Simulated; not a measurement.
# DyH2, PBE: a self-consistent calculation at fixed positions

Program: an electronic-structure code (development build), plane waves with its own PAW datasets. The cell is disordered. It was generated, and needn't be a real material.

## Input

Lengths are in Å, energies in eV and positions fractional. Keys for the starting density, mixing and convergence are left out.

```yaml
crystal:
  lattice:
    - [4.075866, -0.163993, 0.154115]
    - [0.284771, 3.083299, 0.237341]
    - [-0.68162, -0.043257, 3.120689]
  atoms:
    - { symbol: Dy, position: [0.834294, 0.606935, 0.858733] }
    - { symbol: H, position: [0.246814, 0.892424, 0.339919] }
    - { symbol: H, position: [0.406861, 0.141157, 0.77542] }
kpoints:
  mp_grid: { grid: [5, 6, 6], shift: [0.5, 0.0, 0.5] }
magnetization:
  spin_polarized: false
scf:
  occupations: { method: fermi_dirac }
  lower_state_search: "off"
hamiltonian:
  pseudopotentials: { kind: paw }
  xc: pbe
basis:
  ecutwfc: 420
```

## Result

- Free energy: -10633.0991 eV per cell, -3544.3664 eV per atom (its zero depends on the PAW datasets)
- Energy extrapolated to zero smearing: -10632.7429 eV per cell
- Valence electrons: 22
- k-points at the start of the run: 90
- Spin: not polarised

Electrons near each atom are the smooth valence density's integral over a sphere (radii in Å: Dy 1.40, H 0.66). The spheres may overlap, only waves up to 11 Å⁻¹ are summed, and the values aren't ionic charges.

| Atom | Electrons |
|---|---|
| Dy 1 | 17.95 |
| H 2 | 0.57 |
| H 3 | 0.61 |

Long-wave Fourier components of the smooth valence density, as the integral over the cell of the density times exp(-iG·r), in electrons:

| h k l | d, Å | Re | Im |
|---|---|---|---|
| 1 0 0 | 4.011 | 6.88 | 11.7 |
| 0 0 1 | 3.141 | 8.02 | 10.2 |
| 0 1 0 | 3.097 | -9.08 | 7.93 |
| 1 0 -1 | 2.719 | 11.8 | 2.74 |
| 1 1 0 | 2.529 | -10.5 | -4.13 |
| 1 -1 0 | 2.380 | 1.06 | -11.5 |
| 1 0 1 | 2.283 | -3.88 | 9.19 |
| 0 1 1 | 2.265 | -9.20 | -2.45 |
| 0 1 -1 | 2.150 | -0.88 | 9.27 |
| 1 -1 -1 | 2.046 | -6.14 | -6.65 |
| 1 1 -1 | 2.041 | -7.62 | 5.32 |
| 2 0 0 | 2.005 | -4.49 | 8.00 |
| 1 1 1 | 1.906 | -3.10 | -8.26 |
| 2 0 -1 | 1.846 | 3.45 | 6.93 |

This state isn't known to be the ground state. Spin polarisation was switched off, and a magnetic state may lie much lower.
